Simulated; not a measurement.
# ZrSb2Au2Ga2S4, PBE: a self-consistent calculation at fixed positions

Program: an electronic-structure code (development build), plane waves with its own PAW datasets. The cell is a stack of two films. It was generated, and needn't be a real material.

## Input

Lengths are in Å, energies in eV and positions fractional. Keys for the starting density, mixing and convergence are left out.

```yaml
crystal:
  lattice:
    - [5.832811, 0.162188, -0.057002]
    - [2.658409, 4.647924, -0.119166]
    - [-0.095823, -0.193515, 9.55653]
  atoms:
    - { symbol: Zr, position: [0.269786, 0.428163, 0.166214] }
    - { symbol: Sb, position: [0.634386, 0.775281, 0.239362] }
    - { symbol: Sb, position: [0.964426, 0.09775, 0.073123] }
    - { symbol: Au, position: [0.39237, 0.251404, 0.676342] }
    - { symbol: Au, position: [0.003278, 0.953015, 0.847339] }
    - { symbol: Ga, position: [0.124589, 0.906439, 0.323826] }
    - { symbol: Ga, position: [0.749144, 0.622431, 0.53176] }
    - { symbol: S, position: [0.334635, 0.543604, 0.962497] }
    - { symbol: S, position: [0.722127, 0.795453, 0.766215] }
    - { symbol: S, position: [0.080978, 0.227028, 0.575884] }
    - { symbol: S, position: [0.456382, 0.520984, 0.393511] }
kpoints:
  mp_grid: { grid: [4, 4, 2], shift: [0.0, 0.0, 0.0] }
magnetization:
  spin_polarized: false
scf:
  occupations: { method: fermi_dirac }
  lower_state_search: "off"
hamiltonian:
  pseudopotentials: { kind: paw }
  xc: pbe
basis:
  ecutwfc: 420
```

## Result

- Free energy: -54621.7857 eV per cell, -4965.6169 eV per atom (its zero depends on the PAW datasets)
- Energy extrapolated to zero smearing: -54621.6969 eV per cell
- Valence electrons: 130
- k-points at the start of the run: 20
- Spin: not polarised

Electrons near each atom are the smooth valence density's integral over a sphere (radii in Å: Zr 1.40, Sb 1.40, Au 1.40, Ga 1.40, S 1.32). The spheres may overlap, only waves up to 11 Å⁻¹ are summed, and the values aren't ionic charges.

| Atom | Electrons |
|---|---|
| Zr 1 | 10.33 |
| Sb 2 | 13.05 |
| Sb 3 | 13.44 |
| Au 4 | 18.06 |
| Au 5 | 18.22 |
| Ga 6 | 12.37 |
| Ga 7 | 12.35 |
| S 8 | 5.62 |
| S 9 | 5.44 |
| S 10 | 5.78 |
| S 11 | 5.58 |

Long-wave Fourier components of the smooth valence density, as its integral over the cell times exp(-iG·r), in electrons:

| h k l | d, Å | Re | Im |
|---|---|---|---|
| 0 0 1 | 9.549 | 0.40 | -1.60 |
| 1 0 0 | 4.983 | 10.5 | -6.98 |
| 1 1 0 | 4.852 | 8.14 | 3.87 |
| 0 0 2 | 4.775 | -16.8 | -8.27 |
| 0 1 0 | 4.569 | 12.9 | 5.25 |
| 1 0 1 | 4.424 | 16.4 | -3.42 |
| 1 0 -1 | 4.411 | 17.8 | -6.18 |
| 1 1 -1 | 4.396 | 37.2 | 17.7 |
| 1 1 1 | 4.259 | 8.56 | 4.08 |
| 0 1 -1 | 4.188 | -1.52 | -8.38 |
| 0 1 1 | 4.059 | 31.2 | 2.06 |
| 1 1 -2 | 3.472 | 7.13 | -41.6 |
| 1 0 2 | 3.453 | 10.1 | 22.4 |
| 1 0 -2 | 3.441 | 10.2 | -4.97 |

This state isn't known to be the ground state.
